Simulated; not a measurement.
# VTi2O2, r2SCAN +U: a self-consistent calculation at fixed positions

Program: an electronic-structure code (development build), plane waves with its own PAW datasets. The cell is a known structure type with other elements put in, at an estimated volume. It was generated, and needn't be a real material.

## Input

Lengths are in Å, energies in eV and positions fractional. Keys for the starting density, mixing and convergence are left out.

```yaml
crystal:
  lattice:
    - [2.77695988, 0.0, 0.0]
    - [-1.38847994, 2.40491897, 0.0]
    - [-1.38847994, 0.80163966, 7.61975871]
  atoms:
    - { symbol: V, position: [0.0, 0.0, 0.0] }
    - { symbol: Ti, position: [0.21395, 0.78605, 0.64185] }
    - { symbol: Ti, position: [0.78605, 0.21395, 0.35815] }
    - { symbol: O, position: [0.37589, 0.62411, 0.12767] }
    - { symbol: O, position: [0.62411, 0.37589, 0.87233] }
kpoints:
  mp_grid: { grid: [7, 7, 3], shift: [0.0, 0.0, 0.0] }
magnetization:
  spin_polarized: true
scf:
  occupations: { method: fermi_dirac, width: 0.1065 }
hamiltonian:
  pseudopotentials: { kind: paw }
  xc: r2scan
  hubbard:
    projectors: atomic
    sites: [{ species: V, l: d, u: 6.97, j: 0.8 }]
basis:
  ecutwfc: 500
```

## Result

- Free energy: -9059.9991 eV per cell, -1811.9998 eV per atom (its zero depends on the PAW datasets)
- Energy extrapolated to zero smearing: -9059.9437 eV per cell
- Valence electrons: 49
- k-points at the start of the run: 44
- Spin: collinear
- Total spin moment of the cell: about 3.0 μB

Electrons near each atom are the smooth valence density's integral over a sphere (radii in Å: V 1.40, Ti 1.40, O 0.95). The spheres may overlap, only waves up to 11 Å⁻¹ are summed, and the values aren't ionic charges. The spin moments are the program's own, from other spheres that don't overlap.

| Atom | Electrons | Spin moment, μB |
|---|---|---|
| V 1 | 14.42 | 1.81 |
| Ti 2 | 11.15 | 0.17 |
| Ti 3 | 11.15 | 0.17 |
| O 4 | 5.98 | 0.02 |
| O 5 | 5.98 | 0.02 |

Eigenvalues of the Hubbard occupation matrices (spin up; spin down):

- V 1 3d: 0.38 0.39 0.76 0.97 0.98; 0.14 0.14 0.15 0.37 0.37

Long-wave Fourier components of the smooth valence density, as its integral over the cell times exp(-iG·r), in electrons:

| h k l | d, Å | Re | Im |
|---|---|---|---|
| 0 0 1 | 7.620 | 6.12 | 0.00 |
| 0 0 2 | 3.810 | 6.10 | 0.00 |
| 0 0 3 | 2.540 | 12.7 | 0.00 |
| 0 1 0 | 2.392 | 4.37 | 0.00 |
| 1 0 0 | 2.392 | 4.37 | 0.00 |
| 1 -1 -1 | 2.392 | 4.36 | 0.00 |
| 0 1 1 | 2.353 | -3.42 | 0.00 |
| 1 0 -1 | 2.353 | -3.42 | 0.00 |
| 1 -1 0 | 2.353 | -3.44 | 0.00 |
| 0 1 -1 | 2.217 | 6.18 | 0.00 |
| 1 0 1 | 2.217 | 6.18 | 0.00 |
| 1 -1 -2 | 2.217 | 6.17 | 0.00 |
| 0 1 2 | 2.128 | 20.5 | 0.00 |
| 1 0 -2 | 2.128 | 20.5 | 0.00 |

This state isn't known to be the ground state.
